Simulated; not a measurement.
# Nd2O2Cl2, a composed functional: a self-consistent calculation at fixed positions

Program: an electronic-structure code (development build), plane waves with its own PAW datasets. The cell is a known structure type with other elements put in, at an estimated volume. It was generated, and needn't be a real material.

## Input

Lengths are in Å, energies in eV and positions fractional. Keys for the starting density, mixing and convergence are left out.

```yaml
crystal:
  lattice:
    - [4.066553, 0.0, 0.0]
    - [0.0, 4.066553, 0.0]
    - [0.0, 0.0, 6.884353]
  atoms:
    - { symbol: Nd, position: [0.0, 0.5, 0.18] }
    - { symbol: Nd, position: [0.5, 0.0, 0.82] }
    - { symbol: O, position: [0.0, 0.0, 0.0] }
    - { symbol: O, position: [0.5, 0.5, 0.0] }
    - { symbol: Cl, position: [0.0, 0.5, 0.64] }
    - { symbol: Cl, position: [0.5, 0.0, 0.36] }
kpoints:
  mp_grid: { grid: [3, 3, 2], shift: [0, 0, 0] }
magnetization:
  spin_polarized: false
scf:
  occupations: { method: fermi_dirac }
hamiltonian:
  pseudopotentials: { kind: paw }
  xc:
    exchange: hjs_pbesol
    correlation: pbesol
    exx: { coeff: 0.263, omega: 0.24 }
basis:
  ecutwfc: 420
```

## Result

The hybrid ran on the mesh above. Its free energy and density were then corrected to a 5×5×3 mesh, by adding the change that a PBEsol run showed between the two meshes.

- Free energy: -17796.6572 eV per cell, -2966.1095 eV per atom (its zero depends on the PAW datasets)
- Valence electrons: 54
- Spin: not polarised

Electrons near each atom are the smooth valence density's integral over a sphere (radii in Å: Nd 1.40, O 0.95, Cl 1.28). The spheres may overlap, only waves up to 11 Å⁻¹ are summed, and the values aren't ionic charges.

| Atom | Electrons |
|---|---|
| Nd 1 | 11.40 |
| Nd 2 | 11.40 |
| O 3 | 5.71 |
| O 4 | 5.71 |
| Cl 5 | 6.25 |
| Cl 6 | 6.25 |

Long-wave Fourier components of the smooth valence density, as its integral over the cell times exp(-iG·r), in electrons:

| h k l | d, Å | Re | Im |
|---|---|---|---|
| 0 0 1 | 6.884 | 13.7 | 0.00 |
| 0 1 1 | 3.501 | 0.00 | 7.35 |
| 0 1 -1 | 3.501 | 0.00 | -7.35 |
| 1 0 1 | 3.501 | 0.00 | -7.35 |
| 1 0 -1 | 3.501 | 0.00 | 7.35 |
| 0 0 2 | 3.442 | -1.24 | 0.00 |
| 1 1 0 | 2.876 | -10.1 | 0.00 |
| 1 -1 0 | 2.876 | -10.1 | 0.00 |
| 1 1 1 | 2.653 | 7.40 | 0.00 |
| 1 1 -1 | 2.653 | 7.40 | 0.00 |
| 1 -1 1 | 2.653 | 7.41 | 0.00 |
| 1 -1 -1 | 2.653 | 7.41 | 0.00 |
| 0 1 2 | 2.627 | 0.00 | 13.9 |
| 0 1 -2 | 2.627 | 0.00 | -13.9 |

A later search on this cell and these settings reached a lower state, so the state above isn't the ground state.
